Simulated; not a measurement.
# Cd4Cu2Er2IrP2B2, PBE: a self-consistent calculation at fixed positions

Program: an electronic-structure code (development build), plane waves with its own PAW datasets. The cell is a stack of two films. It was generated, and needn't be a real material.

## Input

Lengths are in Å, energies in eV and positions fractional. Keys for the starting density, mixing and convergence are left out.

```yaml
crystal:
  lattice:
    - [6.627513, 0.083885, -0.16244]
    - [0.036954, 4.806296, -0.151922]
    - [-0.214837, -0.28697, 8.740958]
  atoms:
    - { symbol: Cd, position: [0.187492, 0.461692, 0.057476] }
    - { symbol: Cd, position: [0.271254, 0.979206, 0.57348] }
    - { symbol: Cd, position: [0.944337, 0.92607, 0.192631] }
    - { symbol: Cd, position: [0.554178, 0.37618, 0.458824] }
    - { symbol: Cu, position: [0.693141, 0.413957, 0.10951] }
    - { symbol: Cu, position: [0.796269, 0.922401, 0.530331] }
    - { symbol: Er, position: [0.081396, 0.451027, 0.407642] }
    - { symbol: Er, position: [0.454118, 0.908947, 0.244839] }
    - { symbol: Ir, position: [0.6928, 0.422585, 0.817464] }
    - { symbol: P, position: [0.343208, 0.183987, 0.773367] }
    - { symbol: P, position: [0.069349, 0.663719, 0.89528] }
    - { symbol: B, position: [0.455713, 0.711107, 0.845484] }
    - { symbol: B, position: [0.964321, 0.188199, 0.799166] }
kpoints:
  mp_grid: { grid: [3, 4, 2], shift: [0.5, 0.5, 0.5] }
magnetization:
  spin_polarized: false
scf:
  occupations: { method: fermi_dirac }
  lower_state_search: "off"
hamiltonian:
  pseudopotentials: { kind: paw }
  xc: pbe
basis:
  ecutwfc: 420
```

## Result

- Free energy: -84187.3338 eV per cell, -6475.9488 eV per atom (its zero depends on the PAW datasets)
- Energy extrapolated to zero smearing: -84186.6837 eV per cell
- Valence electrons: 195
- k-points at the start of the run: 12
- Spin: not polarised

Electrons near each atom are the smooth valence density's integral over a sphere (radii in Å: Cd 1.40, Cu 1.40, Er 1.40, Ir 1.40, P 1.39, B 1.15). The spheres may overlap, only waves up to 11 Å⁻¹ are summed, and the values aren't ionic charges.

| Atom | Electrons |
|---|---|
| Cd 1 | 19.32 |
| Cd 2 | 19.25 |
| Cd 3 | 18.73 |
| Cd 4 | 18.76 |
| Cu 5 | 18.25 |
| Cu 6 | 18.13 |
| Er 7 | 19.97 |
| Er 8 | 19.95 |
| Ir 9 | 15.93 |
| P 10 | 4.98 |
| P 11 | 5.29 |
| B 12 | 2.37 |
| B 13 | 2.36 |

Long-wave Fourier components of the smooth valence density, as its integral over the cell times exp(-iG·r), in electrons:

| h k l | d, Å | Re | Im |
|---|---|---|---|
| 0 0 1 | 8.720 | -18.3 | -34.5 |
| 1 0 0 | 6.621 | -2.24 | 5.07 |
| 1 0 -1 | 5.400 | 8.25 | 9.28 |
| 1 0 1 | 5.155 | 3.25 | -0.54 |
| 0 1 0 | 4.798 | -10.3 | -8.98 |
| 0 0 2 | 4.360 | 18.8 | -17.0 |
| 0 1 -1 | 4.321 | -37.6 | -0.20 |
| 0 1 1 | 4.095 | -21.4 | -3.12 |
| 1 1 0 | 3.919 | 5.90 | 3.41 |
| 1 -1 0 | 3.852 | -5.22 | -15.2 |
| 1 0 -2 | 3.725 | 7.97 | -3.67 |
| 1 1 -1 | 3.687 | 0.46 | -13.6 |
| 1 0 2 | 3.563 | 8.65 | -9.00 |
| 1 -1 1 | 3.554 | 9.95 | 9.63 |

This state isn't known to be the ground state.
